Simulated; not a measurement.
# Pd4Bi2Sr4, PBE: a self-consistent calculation at fixed positions

Program: an electronic-structure code (development build), plane waves with its own PAW datasets. The cell is a known structure type with other elements put in, then strained and with its atoms displaced. It was generated, and needn't be a real material.

## Input

Lengths are in Å, energies in eV and positions fractional. Keys for the starting density, mixing and convergence are left out.

```yaml
crystal:
  lattice:
    - [-5.411863, -0.024494, 3.030637]
    - [0.006026, -0.002677, 6.072122]
    - [0.038444, 8.305738, 3.032374]
  atoms:
    - { symbol: Pd, position: [0.782198, 0.54759, 0.261784] }
    - { symbol: Pd, position: [0.196655, 0.600625, 0.754345] }
    - { symbol: Pd, position: [0.662142, 0.65296, 0.744355] }
    - { symbol: Pd, position: [0.271742, 0.065033, 0.252293] }
    - { symbol: Bi, position: [0.993531, 0.317292, 0.009768] }
    - { symbol: Bi, position: [0.489012, 0.651595, 0.489025] }
    - { symbol: Sr, position: [0.817285, 0.029732, 0.403514] }
    - { symbol: Sr, position: [0.168017, 0.226041, 0.593758] }
    - { symbol: Sr, position: [0.716165, 0.025355, 0.928179] }
    - { symbol: Sr, position: [0.294414, 0.630026, 0.09059] }
kpoints:
  mp_grid: { grid: [4, 4, 2], shift: [0.5, 0.5, 0.5] }
magnetization:
  spin_polarized: false
scf:
  occupations: { method: fermi_dirac }
  lower_state_search: "off"
hamiltonian:
  pseudopotentials: { kind: paw }
  xc: pbe
basis:
  ecutwfc: 420
```

## Result

- Free energy: -66866.8140 eV per cell, -6686.6814 eV per atom (its zero depends on the PAW datasets)
- Energy extrapolated to zero smearing: -66866.7109 eV per cell
- Valence electrons: 142
- k-points at the start of the run: 16
- Spin: not polarised

Electrons near each atom are the smooth valence density's integral over a sphere (radii in Å: Pd 1.40, Bi 1.40, Sr 1.40). The spheres may overlap, only waves up to 11 Å⁻¹ are summed, and the values aren't ionic charges.

| Atom | Electrons |
|---|---|
| Pd 1 | 17.37 |
| Pd 2 | 17.22 |
| Pd 3 | 17.24 |
| Pd 4 | 17.46 |
| Bi 5 | 13.05 |
| Bi 6 | 13.12 |
| Sr 7 | 8.08 |
| Sr 8 | 8.02 |
| Sr 9 | 8.04 |
| Sr 10 | 8.04 |

Long-wave Fourier components of the smooth valence density, as its integral over the cell times exp(-iG·r), in electrons:

| h k l | d, Å | Re | Im |
|---|---|---|---|
| 0 0 1 | 8.307 | -0.85 | -2.74 |
| 1 0 0 | 5.415 | 1.12 | -1.54 |
| 0 1 1 | 5.055 | -18.5 | -27.8 |
| 1 1 0 | 5.050 | -9.47 | -34.1 |
| 0 1 0 | 5.045 | -23.0 | 14.7 |
| 1 1 1 | 5.035 | -28.4 | 12.7 |
| 1 0 -1 | 4.554 | 12.9 | 2.94 |
| 1 0 1 | 4.519 | 15.9 | -3.35 |
| 0 0 2 | 4.153 | -25.0 | 1.78 |
| 0 1 2 | 3.836 | 11.9 | -9.36 |
| 1 1 -1 | 3.835 | 18.0 | 2.38 |
| 0 1 -1 | 3.823 | 14.3 | 6.97 |
| 1 1 2 | 3.817 | 9.45 | 14.7 |
| 1 0 -2 | 3.309 | 19.0 | 3.33 |

This state isn't known to be the ground state.
